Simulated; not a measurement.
# Bi2Mg2Ca, r2SCAN: a self-consistent calculation at fixed positions

Program: an electronic-structure code (development build), plane waves with its own PAW datasets. The cell is a known structure type with other elements put in, at an estimated volume. It was generated, and needn't be a real material.

## Input

Lengths are in Å, energies in eV and positions fractional. Keys for the starting density, mixing and convergence are left out.

```yaml
crystal:
  lattice:
    - [2.363883, 4.094362, 0.0]
    - [-2.363883, 4.094362, 0.0]
    - [0.0, 0.0, 7.996344]
  atoms:
    - { symbol: Bi, position: [0.3333, 0.3334, 0.2641] }
    - { symbol: Bi, position: [0.6667, 0.6666, 0.7359] }
    - { symbol: Mg, position: [0.3333, 0.3334, 0.6274] }
    - { symbol: Mg, position: [0.6667, 0.6666, 0.3726] }
    - { symbol: Ca, position: [0.0, 0.0, 0.0] }
kpoints:
  mp_grid: { grid: [5, 5, 3], shift: [0.0, 0.0, 0.5] }
magnetization:
  spin_polarized: false
scf:
  occupations: { method: fermi_dirac, width: 0.0159 }
  lower_state_search: "off"
hamiltonian:
  pseudopotentials: { kind: paw }
  xc: r2scan
basis:
  ecutwfc: 500
```

## Result

- Free energy: -30499.9333 eV per cell, -6099.9867 eV per atom (its zero depends on the PAW datasets)
- Energy extrapolated to zero smearing: -30499.9333 eV per cell
- Valence electrons: 60
- k-points at the start of the run: 24
- Spin: not polarised

Electrons near each atom are the smooth valence density's integral over a sphere (radii in Å: Bi 1.40, Mg 1.40, Ca 1.40). The spheres may overlap, only waves up to 11 Å⁻¹ are summed, and the values aren't ionic charges.

| Atom | Electrons |
|---|---|
| Bi 1 | 13.09 |
| Bi 2 | 13.09 |
| Mg 3 | 8.88 |
| Mg 4 | 8.88 |
| Ca 5 | 8.26 |

Long-wave Fourier components of the smooth valence density, as its integral over the cell times exp(-iG·r), in electrons:

| h k l | d, Å | Re | Im |
|---|---|---|---|
| 0 0 1 | 7.996 | -6.49 | 0.00 |
| 0 1 0 | 4.094 | -11.6 | 0.00 |
| 1 0 0 | 4.094 | -11.6 | 0.00 |
| 1 1 0 | 4.094 | -11.6 | 0.00 |
| 0 0 2 | 3.998 | -14.1 | 0.00 |
| 0 1 1 | 3.644 | 5.44 | 0.00 |
| 0 1 -1 | 3.644 | 19.6 | 0.00 |
| 1 0 1 | 3.644 | 5.43 | 0.00 |
| 1 0 -1 | 3.644 | 19.6 | 0.00 |
| 1 1 1 | 3.644 | 19.6 | 0.00 |
| 1 1 -1 | 3.644 | 5.43 | 0.00 |
| 0 1 2 | 2.861 | 3.24 | 0.00 |
| 0 1 -2 | 2.861 | 22.6 | 0.00 |
| 1 0 2 | 2.861 | 3.23 | 0.00 |

This state isn't known to be the ground state.
